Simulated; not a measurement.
# Se6Sn2Cu4, PBE: a self-consistent calculation at fixed positions

Program: an electronic-structure code (development build), plane waves with its own PAW datasets. The cell is a slab in vacuum. It was generated, and needn't be a real material.

## Input

Lengths are in Å, energies in eV and positions fractional. Keys for the starting density, mixing and convergence are left out.

```yaml
crystal:
  lattice:
    - [6.927744, 0.0, 0.0]
    - [-3.382591, -6.172332, 0.0]
    - [0.0, 0.0, 16.35978]
  atoms:
    - { symbol: Se, position: [0.548798, 0.079815, 0.317254] }
    - { symbol: Se, position: [0.842798, 0.361637, 0.114147] }
    - { symbol: Sn, position: [0.525395, 0.758912, 0.277646] }
    - { symbol: Sn, position: [0.564458, 0.350936, 0.047802] }
    - { symbol: Se, position: [0.196077, 0.371083, 0.311645] }
    - { symbol: Se, position: [0.111349, 0.938417, 0.119761] }
    - { symbol: Cu, position: [0.209318, 0.081103, 0.268456] }
    - { symbol: Cu, position: [0.851124, 0.028531, 0.08871] }
    - { symbol: Cu, position: [0.116528, 0.673457, 0.085883] }
    - { symbol: Cu, position: [0.87624, 0.412847, 0.266483] }
    - { symbol: Se, position: [0.874805, 0.681943, 0.305663] }
    - { symbol: Se, position: [0.494614, 0.706437, 0.129532] }
kpoints:
  mp_grid: { grid: [3, 3, 1], shift: [0.5, 0.5, 0.0] }
magnetization:
  spin_polarized: false
scf:
  occupations: { method: fermi_dirac }
  lower_state_search: "off"
hamiltonian:
  pseudopotentials: { kind: paw }
  xc: pbe
basis:
  ecutwfc: 420
```

## Result

- Free energy: -71360.6208 eV per cell, -5946.7184 eV per atom (its zero depends on the PAW datasets)
- Energy extrapolated to zero smearing: -71360.4967 eV per cell
- Valence electrons: 200
- k-points at the start of the run: 5
- Spin: not polarised

Electrons near each atom are the smooth valence density's integral over a sphere (radii in Å: Se 1.40, Sn 1.40, Cu 1.40). The spheres may overlap, only waves up to 11 Å⁻¹ are summed, and the values aren't ionic charges.

| Atom | Electrons |
|---|---|
| Se 1 | 15.19 |
| Se 2 | 15.57 |
| Sn 3 | 12.43 |
| Sn 4 | 12.35 |
| Se 5 | 15.10 |
| Se 6 | 15.51 |
| Cu 7 | 18.49 |
| Cu 8 | 18.52 |
| Cu 9 | 19.18 |
| Cu 10 | 18.95 |
| Se 11 | 15.26 |
| Se 12 | 15.09 |

Long-wave Fourier components of the smooth valence density, as its integral over the cell times exp(-iG·r), in electrons:

| h k l | d, Å | Re | Im |
|---|---|---|---|
| 0 0 1 | 16.360 | 54.9 | -151 |
| 0 0 2 | 8.180 | -50.4 | -40.8 |
| 0 1 0 | 6.172 | 0.03 | 0.99 |
| 1 0 0 | 6.075 | 23.7 | 7.38 |
| 1 -1 0 | 6.007 | -16.3 | -10.8 |
| 0 1 1 | 5.775 | 1.76 | 8.23 |
| 0 1 -1 | 5.775 | 1.10 | 9.76 |
| 1 0 1 | 5.695 | 16.4 | -9.78 |
| 1 0 -1 | 5.695 | 12.1 | 26.5 |
| 1 -1 1 | 5.639 | -12.9 | 8.61 |
| 1 -1 -1 | 5.639 | -0.36 | -14.5 |
| 0 0 3 | 5.453 | 32.3 | -15.8 |
| 0 1 2 | 4.927 | 17.8 | -0.36 |
| 0 1 -2 | 4.927 | -16.9 | 10.2 |

This state isn't known to be the ground state.
